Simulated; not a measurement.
# SrDy2FeO5, a composed functional: a self-consistent calculation at fixed positions

Program: an electronic-structure code (development build), plane waves with its own PAW datasets. The cell is a known structure type with other elements put in, then strained and with its atoms displaced. It was generated, and needn't be a real material.

## Input

Lengths are in Å, energies in eV and positions fractional. Keys for the starting density, mixing and convergence are left out.

```yaml
crystal:
  lattice:
    - [0.014356, 5.810787, -0.033475]
    - [3.790401, 0.009297, 0.029403]
    - [1.857299, 2.943281, -5.814249]
  atoms:
    - { symbol: Sr, position: [0.001425, 0.975883, 0.000391] }
    - { symbol: Dy, position: [0.704224, 0.203463, 0.602871] }
    - { symbol: Dy, position: [0.305769, 0.808077, 0.408662] }
    - { symbol: Fe, position: [0.493276, 0.483654, 0.002758] }
    - { symbol: O, position: [0.499734, 0.995655, 0.001604] }
    - { symbol: O, position: [0.117145, 0.358674, 0.295064] }
    - { symbol: O, position: [0.587013, 0.340625, 0.308341] }
    - { symbol: O, position: [0.882848, 0.653853, 0.707172] }
    - { symbol: O, position: [0.40612, 0.648728, 0.692105] }
kpoints:
  mp_grid: { grid: [4, 5, 3], shift: [0.0, 0.5, 0.5] }
magnetization:
  spin_polarized: false
scf:
  occupations: { method: fermi_dirac }
  lower_state_search: "off"
hamiltonian:
  pseudopotentials: { kind: paw }
  xc: { exchange: b88, correlation: lyp }
basis:
  ecutwfc: 420
```

## Result

- Free energy: -32150.1250 eV per cell, -3572.2361 eV per atom (its zero depends on the PAW datasets)
- Energy extrapolated to zero smearing: -32149.6033 eV per cell
- Valence electrons: 96
- k-points at the start of the run: 31
- Spin: not polarised

Electrons near each atom are the smooth valence density's integral over a sphere (radii in Å: Sr 1.40, Dy 1.40, Fe 1.40, O 0.95). The spheres may overlap, only waves up to 11 Å⁻¹ are summed, and the values aren't ionic charges.

| Atom | Electrons |
|---|---|
| Sr 1 | 7.94 |
| Dy 2 | 17.99 |
| Dy 3 | 18.02 |
| Fe 4 | 16.03 |
| O 5 | 5.77 |
| O 6 | 5.63 |
| O 7 | 5.63 |
| O 8 | 5.64 |
| O 9 | 5.65 |

Long-wave Fourier components of the smooth valence density, as its integral over the cell times exp(-iG·r), in electrons:

| h k l | d, Å | Re | Im |
|---|---|---|---|
| 0 0 1 | 5.811 | -7.62 | 0.71 |
| 1 0 1 | 5.221 | -22.4 | 0.51 |
| 1 0 0 | 5.173 | -23.8 | -0.54 |
| 0 1 0 | 3.620 | -4.48 | -0.57 |
| 0 1 1 | 3.587 | -5.86 | -0.61 |
| 1 0 2 | 3.241 | 9.19 | -2.17 |
| 1 0 -1 | 3.206 | 12.1 | -0.69 |
| 1 1 1 | 3.182 | -13.4 | 4.80 |
| 1 -1 0 | 3.167 | -13.4 | -1.49 |
| 0 0 2 | 2.906 | 14.3 | -0.99 |
| 2 0 1 | 2.905 | 26.9 | -2.13 |
| 1 -1 1 | 2.804 | 30.3 | -1.64 |
| 1 1 0 | 2.799 | 29.4 | 1.57 |
| 1 1 2 | 2.783 | 30.6 | -1.91 |

This state isn't known to be the ground state.
